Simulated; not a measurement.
# Pb9Se9, r2SCAN: a self-consistent calculation at fixed positions

Program: an electronic-structure code (development build), plane waves with its own PAW datasets. The cell is a slab in vacuum. It was generated, and needn't be a real material.

## Input

Lengths are in Å, energies in eV and positions fractional. Keys for the starting density, mixing and convergence are left out.

```yaml
crystal:
  lattice:
    - [4.388676, 0.0, 0.0]
    - [-0.045934, -4.233046, 0.0]
    - [0.0, 0.0, 35.945945]
  atoms:
    - { symbol: Pb, position: [0.314488, 0.767765, 0.036626] }
    - { symbol: Pb, position: [0.706855, 0.293976, 0.135514] }
    - { symbol: Pb, position: [0.307418, 0.76086, 0.213814] }
    - { symbol: Pb, position: [0.797262, 0.295793, 0.292232] }
    - { symbol: Pb, position: [0.328114, 0.869065, 0.379711] }
    - { symbol: Pb, position: [0.827423, 0.368518, 0.460821] }
    - { symbol: Pb, position: [0.334985, 0.880052, 0.548055] }
    - { symbol: Pb, position: [0.948171, 0.325157, 0.62413] }
    - { symbol: Pb, position: [0.390736, 0.873166, 0.70564] }
    - { symbol: Se, position: [0.773077, 0.227034, 0.045133] }
    - { symbol: Se, position: [0.359463, 0.736407, 0.122345] }
    - { symbol: Se, position: [0.808564, 0.270909, 0.20212] }
    - { symbol: Se, position: [0.356463, 0.904772, 0.295864] }
    - { symbol: Se, position: [0.883808, 0.339567, 0.384858] }
    - { symbol: Se, position: [0.4478, 0.855828, 0.460731] }
    - { symbol: Se, position: [0.911155, 0.34787, 0.546831] }
    - { symbol: Se, position: [0.420835, 0.805662, 0.62446] }
    - { symbol: Se, position: [0.969777, 0.367537, 0.708827] }
kpoints:
  mp_grid: { grid: [4, 4, 1], shift: [0.5, 0.0, 0.0] }
magnetization:
  spin_polarized: false
scf:
  occupations: { method: fermi_dirac }
  lower_state_search: "off"
hamiltonian:
  pseudopotentials: { kind: paw }
  xc: r2scan
basis:
  ecutwfc: 500
```

## Result

- Free energy: -156598.7914 eV per cell, -8699.9329 eV per atom (its zero depends on the PAW datasets)
- Energy extrapolated to zero smearing: -156598.7779 eV per cell
- Valence electrons: 270
- k-points at the start of the run: 8
- Spin: not polarised

Electrons near each atom are the smooth valence density's integral over a sphere (radii in Å: Pb 1.40, Se 1.40). The spheres may overlap, only waves up to 11 Å⁻¹ are summed, and the values aren't ionic charges.

| Atom | Electrons |
|---|---|
| Pb 1 | 11.84 |
| Pb 2 | 12.17 |
| Pb 3 | 11.85 |
| Pb 4 | 11.97 |
| Pb 5 | 11.91 |
| Pb 6 | 12.02 |
| Pb 7 | 11.96 |
| Pb 8 | 11.93 |
| Pb 9 | 11.89 |
| Se 10 | 14.98 |
| Se 11 | 15.12 |
| Se 12 | 15.17 |
| Se 13 | 15.13 |
| Se 14 | 15.09 |
| Se 15 | 15.12 |
| Se 16 | 15.11 |
| Se 17 | 15.09 |
| Se 18 | 15.02 |

Long-wave Fourier components of the smooth valence density, as its integral over the cell times exp(-iG·r), in electrons:

| h k l | d, Å | Re | Im |
|---|---|---|---|
| 0 0 1 | 35.946 | -59.5 | -55.5 |
| 0 0 2 | 17.973 | 2.04 | -61.1 |
| 0 0 3 | 11.982 | 18.6 | -19.2 |
| 0 0 4 | 8.986 | -3.84 | 4.19 |
| 0 0 5 | 7.189 | -5.27 | -13.3 |
| 0 0 6 | 5.991 | -3.37 | -24.4 |
| 0 0 7 | 5.135 | 25.0 | -17.0 |
| 0 0 8 | 4.493 | -9.53 | -5.89 |
| 1 0 0 | 4.388 | -10.4 | 1.77 |
| 1 0 1 | 4.356 | 1.51 | 21.0 |
| 1 0 -1 | 4.356 | -20.4 | -11.1 |
| 1 0 2 | 4.263 | -5.94 | 11.8 |
| 1 0 -2 | 4.263 | -1.53 | 1.10 |
| 0 1 0 | 4.233 | 4.83 | -8.90 |

This state isn't known to be the ground state.
